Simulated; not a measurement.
# Be2C, PBE0: a self-consistent calculation at fixed positions

Program: an electronic-structure code (development build), plane waves with its own PAW datasets. The cell matches entry 9009053 of the Crystallography Open Database, at 1.041 times its volume per atom.

## Input

Lengths are in Å, energies in eV and positions fractional. Keys for the starting density, mixing and convergence are left out.

```yaml
crystal:
  lattice:
    - [0.0, 2.194397, 2.194397]
    - [2.194397, 0.0, 2.194397]
    - [2.194397, 2.194397, 0.0]
  atoms:
    - { symbol: Be, position: [0.25, 0.25, 0.25] }
    - { symbol: Be, position: [0.75, 0.75, 0.75] }
    - { symbol: C, position: [0.0, 0.0, 0.0] }
kpoints:
  mp_grid: { grid: [4, 4, 4], shift: [0, 0, 0] }
magnetization:
  spin_polarized: false
scf:
  occupations: { method: fermi_dirac }
hamiltonian:
  pseudopotentials: { kind: paw }
  xc: pbe0
basis:
  ecutwfc: 420
```

## Result

The hybrid ran on the mesh above. Its free energy and density were then corrected to a 7×7×7 mesh, by adding the change that a PBE run showed between the two meshes.

- Free energy: -437.6508 eV per cell, -145.8836 eV per atom (its zero depends on the PAW datasets)
- Valence electrons: 8
- k-points at the start of the run: 8
- Spin: not polarised

Electrons near each atom are the smooth valence density's integral over a sphere (radii in Å: Be 1.31, C 1.06). The spheres may overlap, only waves up to 11 Å⁻¹ are summed, and the values aren't ionic charges.

| Atom | Electrons |
|---|---|
| Be 1 | 2.98 |
| Be 2 | 2.98 |
| C 3 | 4.12 |

Long-wave Fourier components of the smooth valence density, as its integral over the cell times exp(-iG·r), in electrons:

| h k l | d, Å | Re | Im |
|---|---|---|---|
| 0 0 1 | 2.534 | 2.03 | 0.00 |
| 0 1 0 | 2.534 | 2.03 | 0.00 |
| 1 0 0 | 2.534 | 2.03 | 0.00 |
| 1 1 1 | 2.534 | 2.03 | 0.00 |
| 0 1 1 | 2.194 | 1.18 | 0.00 |
| 1 0 1 | 2.194 | 1.18 | 0.00 |
| 1 1 0 | 2.194 | 1.18 | 0.00 |
| 1 2 1 | 1.552 | 0.37 | 0.00 |
| 2 1 1 | 1.552 | 0.37 | 0.00 |
| 0 1 -1 | 1.552 | 0.37 | 0.00 |
| 1 0 -1 | 1.552 | 0.37 | 0.00 |
| 1 1 2 | 1.552 | 0.37 | 0.00 |
| 1 -1 0 | 1.552 | 0.37 | 0.00 |
| 0 1 2 | 1.323 | 0.15 | 0.00 |

This state isn't known to be the ground state.
